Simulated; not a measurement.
# K2Cd, PBE: a self-consistent calculation at fixed positions

Program: an electronic-structure code (development build), plane waves with its own PAW datasets. The cell is a known structure type with other elements put in, then strained and with its atoms displaced. It was generated, and needn't be a real material.

## Input

Lengths are in Å, energies in eV and positions fractional. Keys for the starting density, mixing and convergence are left out.

```yaml
crystal:
  lattice:
    - [-0.013919, 3.867061, 3.898032]
    - [3.911422, 0.003193, 3.880919]
    - [3.917288, 3.855814, -0.002672]
  atoms:
    - { symbol: K, position: [0.230518, 0.245355, 0.257203] }
    - { symbol: K, position: [0.708339, 0.757469, 0.787013] }
    - { symbol: Cd, position: [0.0038, 0.990347, 0.98477] }
kpoints:
  mp_grid: { grid: [4, 4, 4], shift: [0.0, 0.5, 0.5] }
magnetization:
  spin_polarized: false
scf:
  occupations: { method: fermi_dirac }
  lower_state_search: "off"
hamiltonian:
  pseudopotentials: { kind: paw }
  xc: pbe
basis:
  ecutwfc: 420
```

## Result

- Free energy: -11329.4930 eV per cell, -3776.4977 eV per atom (its zero depends on the PAW datasets)
- Energy extrapolated to zero smearing: -11329.4717 eV per cell
- Valence electrons: 38
- k-points at the start of the run: 32
- Spin: not polarised

Electrons near each atom are the smooth valence density's integral over a sphere (radii in Å: K 1.40, Cd 1.40). The spheres may overlap, only waves up to 11 Å⁻¹ are summed, and the values aren't ionic charges.

| Atom | Electrons |
|---|---|
| K 1 | 7.87 |
| K 2 | 7.87 |
| Cd 3 | 18.74 |

Long-wave Fourier components of the smooth valence density, as its integral over the cell times exp(-iG·r), in electrons:

| h k l | d, Å | Re | Im |
|---|---|---|---|
| 1 0 0 | 4.508 | 15.6 | -0.59 |
| 0 0 1 | 4.491 | 17.6 | 1.43 |
| 1 1 1 | 4.487 | 15.5 | 2.15 |
| 0 1 0 | 4.482 | 16.9 | 1.00 |
| 0 1 1 | 3.921 | 3.48 | 4.20 |
| 1 1 0 | 3.891 | 3.65 | -1.63 |
| 1 0 1 | 3.860 | 3.43 | 0.47 |
| 1 0 -1 | 2.769 | 21.3 | 1.48 |
| 1 2 1 | 2.755 | 21.6 | 2.75 |
| 1 -1 0 | 2.754 | 21.6 | 0.77 |
| 1 1 2 | 2.748 | 21.4 | 1.99 |
| 2 1 1 | 2.745 | 21.5 | 3.53 |
| 0 1 -1 | 2.735 | 21.7 | 0.76 |
| 1 -1 -1 | 2.365 | 12.3 | -1.48 |

This state isn't known to be the ground state.
